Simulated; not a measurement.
# C4Zn2N4, RPBE: a self-consistent calculation at fixed positions

Program: an electronic-structure code (development build), plane waves with its own PAW datasets. The cell is strained, with displaced atoms. It was generated, and needn't be a real material.

## Input

Lengths are in Å, energies in eV and positions fractional. Keys for the starting density, mixing and convergence are left out.

```yaml
crystal:
  lattice:
    - [5.951478, 0.047132, -0.052606]
    - [0.047132, 6.042865, 0.003661]
    - [-0.052606, 0.003661, 6.011299]
  atoms:
    - { symbol: C, position: [0.188197, 0.191597, 0.19084] }
    - { symbol: C, position: [0.188122, 0.812606, 0.805562] }
    - { symbol: C, position: [0.812978, 0.814204, 0.191495] }
    - { symbol: C, position: [0.815648, 0.202487, 0.809767] }
    - { symbol: Zn, position: [0.998984, 0.006333, 0.001227] }
    - { symbol: Zn, position: [0.501882, 0.500338, 0.501682] }
    - { symbol: "N", position: [0.298027, 0.295231, 0.308202] }
    - { symbol: "N", position: [0.305047, 0.703695, 0.701034] }
    - { symbol: "N", position: [0.705448, 0.694481, 0.300604] }
    - { symbol: "N", position: [0.694638, 0.301583, 0.695637] }
kpoints:
  mp_grid: { grid: [3, 3, 3], shift: [0.0, 0.0, 0.0] }
magnetization:
  spin_polarized: false
scf:
  occupations: { method: fermi_dirac }
  lower_state_search: "off"
hamiltonian:
  pseudopotentials: { kind: paw }
  xc: rpbe
basis:
  ecutwfc: 420
```

## Result

- Free energy: -9198.8048 eV per cell, -919.8805 eV per atom (its zero depends on the PAW datasets)
- Energy extrapolated to zero smearing: -9198.8048 eV per cell
- Valence electrons: 60
- k-points at the start of the run: 14
- Spin: not polarised

Electrons near each atom are the smooth valence density's integral over a sphere (radii in Å: C 1.06, Zn 1.40, N 1.02). The spheres may overlap, only waves up to 11 Å⁻¹ are summed, and the values aren't ionic charges.

| Atom | Electrons |
|---|---|
| C 1 | 4.67 |
| C 2 | 4.64 |
| C 3 | 4.51 |
| C 4 | 4.66 |
| Zn 5 | 12.01 |
| Zn 6 | 11.34 |
| N 7 | 5.37 |
| N 8 | 5.37 |
| N 9 | 5.28 |
| N 10 | 5.38 |

Long-wave Fourier components of the smooth valence density, as the integral over the cell of the density times exp(-iG·r), in electrons:

| h k l | d, Å | Re | Im |
|---|---|---|---|
| 0 1 0 | 6.042 | -0.53 | -0.61 |
| 0 0 1 | 6.011 | -0.89 | 0.10 |
| 1 0 0 | 5.950 | -0.26 | 0.16 |
| 1 1 0 | 4.273 | 22.6 | -1.01 |
| 1 0 -1 | 4.266 | 22.6 | 0.60 |
| 0 1 1 | 4.264 | 22.6 | -0.54 |
| 0 1 -1 | 4.258 | 22.7 | 0.10 |
| 1 -1 0 | 4.207 | 22.6 | -0.19 |
| 1 0 1 | 4.192 | 22.9 | -0.53 |
| 1 1 -1 | 3.502 | 0.02 | -21.6 |
| 1 -1 -1 | 3.468 | 0.07 | 21.8 |
| 1 1 1 | 3.464 | 0.64 | 20.9 |
| 1 -1 1 | 3.425 | 0.04 | -20.1 |
| 0 2 0 | 3.021 | -0.77 | -0.43 |

This state isn't known to be the ground state.
